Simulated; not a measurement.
# Mn2Li2O8, r2SCAN: a self-consistent calculation at fixed positions

Program: an electronic-structure code (development build), plane waves with its own PAW datasets. The cell matches entry 1513972 of the Crystallography Open Database, at 1.028 times its volume per atom.

## Input

Lengths are in Å, energies in eV and positions fractional. Keys for the starting density, mixing and convergence are left out.

```yaml
crystal:
  lattice:
    - [2.78228572, 4.23726348, 0.0]
    - [2.78228572, -4.23726348, 0.0]
    - [0.0, 0.0, -6.41740905]
  atoms:
    - { symbol: Mn, position: [0.3601, 0.6399, 0.75] }
    - { symbol: Mn, position: [0.6399, 0.3601, 0.25] }
    - { symbol: Li, position: [0.0, 0.0, 0.0] }
    - { symbol: Li, position: [0.0, 0.0, 0.5] }
    - { symbol: O, position: [0.2496, 0.7504, 0.956] }
    - { symbol: O, position: [0.7504, 0.2496, 0.456] }
    - { symbol: O, position: [0.7504, 0.2496, 0.044] }
    - { symbol: O, position: [0.2496, 0.7504, 0.544] }
    - { symbol: O, position: [0.2281, 0.2843, 0.75] }
    - { symbol: O, position: [0.7719, 0.7157, 0.25] }
    - { symbol: O, position: [0.2843, 0.2281, 0.25] }
    - { symbol: O, position: [0.7157, 0.7719, 0.75] }
kpoints:
  mp_grid: { grid: [4, 4, 3], shift: [0.5, 0.5, 0.5] }
magnetization:
  spin_polarized: false
scf:
  occupations: { method: fermi_dirac }
  lower_state_search: "off"
hamiltonian:
  pseudopotentials: { kind: paw }
  xc: r2scan
basis:
  ecutwfc: 500
```

## Result

- Free energy: -12763.8173 eV per cell, -1063.6514 eV per atom (its zero depends on the PAW datasets)
- Energy extrapolated to zero smearing: -12763.8171 eV per cell
- Valence electrons: 84
- k-points at the start of the run: 12
- Spin: not polarised

Electrons near each atom are the smooth valence density's integral over a sphere (radii in Å: Mn 1.40, Li 1.40, O 0.95). The spheres may overlap, only waves up to 11 Å⁻¹ are summed, and the values aren't ionic charges.

| Atom | Electrons |
|---|---|
| Mn 1 | 17.95 |
| Mn 2 | 17.95 |
| Li 3 | 2.96 |
| Li 4 | 2.96 |
| O 5 | 5.63 |
| O 6 | 5.63 |
| O 7 | 5.63 |
| O 8 | 5.63 |
| O 9 | 5.64 |
| O 10 | 5.64 |
| O 11 | 5.64 |
| O 12 | 5.64 |

Long-wave Fourier components of the smooth valence density, as its integral over the cell times exp(-iG·r), in electrons:

| h k l | d, Å | Re | Im |
|---|---|---|---|
| 0 1 0 | 4.652 | -12.0 | 0.00 |
| 1 0 0 | 4.652 | -12.0 | 0.00 |
| 1 -1 0 | 4.237 | -1.37 | 0.00 |
| 0 1 1 | 3.766 | -23.0 | 0.00 |
| 0 1 -1 | 3.766 | 23.0 | 0.00 |
| 1 0 1 | 3.766 | 23.0 | 0.00 |
| 1 0 -1 | 3.766 | -23.0 | 0.00 |
| 1 -1 1 | 3.536 | -28.3 | 0.00 |
| 1 -1 -1 | 3.536 | 28.3 | 0.00 |
| 0 0 2 | 3.209 | -20.0 | 0.00 |
| 1 1 0 | 2.782 | 22.6 | 0.00 |
| 0 1 2 | 2.641 | 16.0 | 0.00 |
| 0 1 -2 | 2.641 | 16.0 | 0.00 |
| 1 0 2 | 2.641 | 16.0 | 0.00 |

This state isn't known to be the ground state.
